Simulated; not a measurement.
# Pt4Hg2Se6, PBE with spin-orbit coupling: a self-consistent calculation at fixed positions

Program: an electronic-structure code (development build), plane waves with its own PAW datasets. The cell matches entry 9016399 of the Crystallography Open Database, at 1.012 times its volume per atom.

## Input

Lengths are in Å, energies in eV and positions fractional. Keys for the starting density, mixing and convergence are left out.

```yaml
crystal:
  lattice:
    - [7.377777, 0.0, 0.0]
    - [0.0, 7.377777, 0.0]
    - [0.0, 0.0, 5.317177]
  atoms:
    - { symbol: Pt, position: [0.0, 0.0, 0.0] }
    - { symbol: Pt, position: [0.5, 0.0, 0.0] }
    - { symbol: Pt, position: [0.0, 0.5, 0.0] }
    - { symbol: Pt, position: [0.5, 0.5, 0.0] }
    - { symbol: Hg, position: [0.33333, 0.66667, 0.3507] }
    - { symbol: Hg, position: [0.66667, 0.33333, 0.6493] }
    - { symbol: Se, position: [0.8196, 0.1804, 0.2492] }
    - { symbol: Se, position: [0.8196, 0.6392, 0.2492] }
    - { symbol: Se, position: [0.3608, 0.1804, 0.2492] }
    - { symbol: Se, position: [0.1804, 0.8196, 0.7508] }
    - { symbol: Se, position: [0.6392, 0.8196, 0.7508] }
    - { symbol: Se, position: [0.1804, 0.3608, 0.7508] }
kpoints:
  mp_grid: { grid: [3, 3, 4], shift: [0.0, 0.0, 0.5] }
magnetization:
  noncollinear: true
  spin_orbit: true
scf:
  occupations: { method: fermi_dirac, width: 0.0685 }
hamiltonian:
  pseudopotentials: { kind: paw_fr }
  xc: pbe
basis:
  ecutwfc: 420
```

## Result

- Free energy: -110748.1191 eV per cell, -9229.0099 eV per atom (its zero depends on the PAW datasets)
- Energy extrapolated to zero smearing: -110748.0490 eV per cell
- Valence electrons: 208
- k-points at the start of the run: 12
- Spin: spinor wavefunctions, with every site's spin moment under 0.01 μB

Electrons near each atom are the smooth valence density's integral over a sphere (radii in Å: Pt 1.40, Hg 1.40, Se 1.40). The spheres may overlap, only waves up to 11 Å⁻¹ are summed, and the values aren't ionic charges.

| Atom | Electrons |
|---|---|
| Pt 1 | 16.93 |
| Pt 2 | 17.35 |
| Pt 3 | 17.35 |
| Pt 4 | 16.78 |
| Hg 5 | 18.57 |
| Hg 6 | 18.57 |
| Se 7 | 14.99 |
| Se 8 | 15.21 |
| Se 9 | 15.21 |
| Se 10 | 14.99 |
| Se 11 | 15.21 |
| Se 12 | 15.21 |

Long-wave Fourier components of the smooth valence density, as the integral over the cell of the density times exp(-iG·r), in electrons:

| h k l | d, Å | Re | Im |
|---|---|---|---|
| 0 1 0 | 7.378 | -12.2 | 0.00 |
| 1 0 0 | 7.378 | -12.2 | 0.00 |
| 0 0 1 | 5.317 | 40.9 | 0.00 |
| 1 1 0 | 5.217 | 7.89 | 0.00 |
| 1 -1 0 | 5.217 | -11.0 | 0.00 |
| 0 1 1 | 4.314 | 4.02 | 0.00 |
| 0 1 -1 | 4.314 | 14.5 | 0.00 |
| 1 0 1 | 4.314 | 14.5 | 0.00 |
| 1 0 -1 | 4.314 | 4.02 | 0.00 |
| 1 1 1 | 3.724 | -17.2 | 0.00 |
| 1 1 -1 | 3.724 | -17.2 | 0.00 |
| 1 -1 1 | 3.724 | 3.28 | 0.00 |
| 1 -1 -1 | 3.724 | 13.6 | 0.00 |
| 0 2 0 | 3.689 | 0.99 | 0.00 |

This state isn't known to be the ground state.
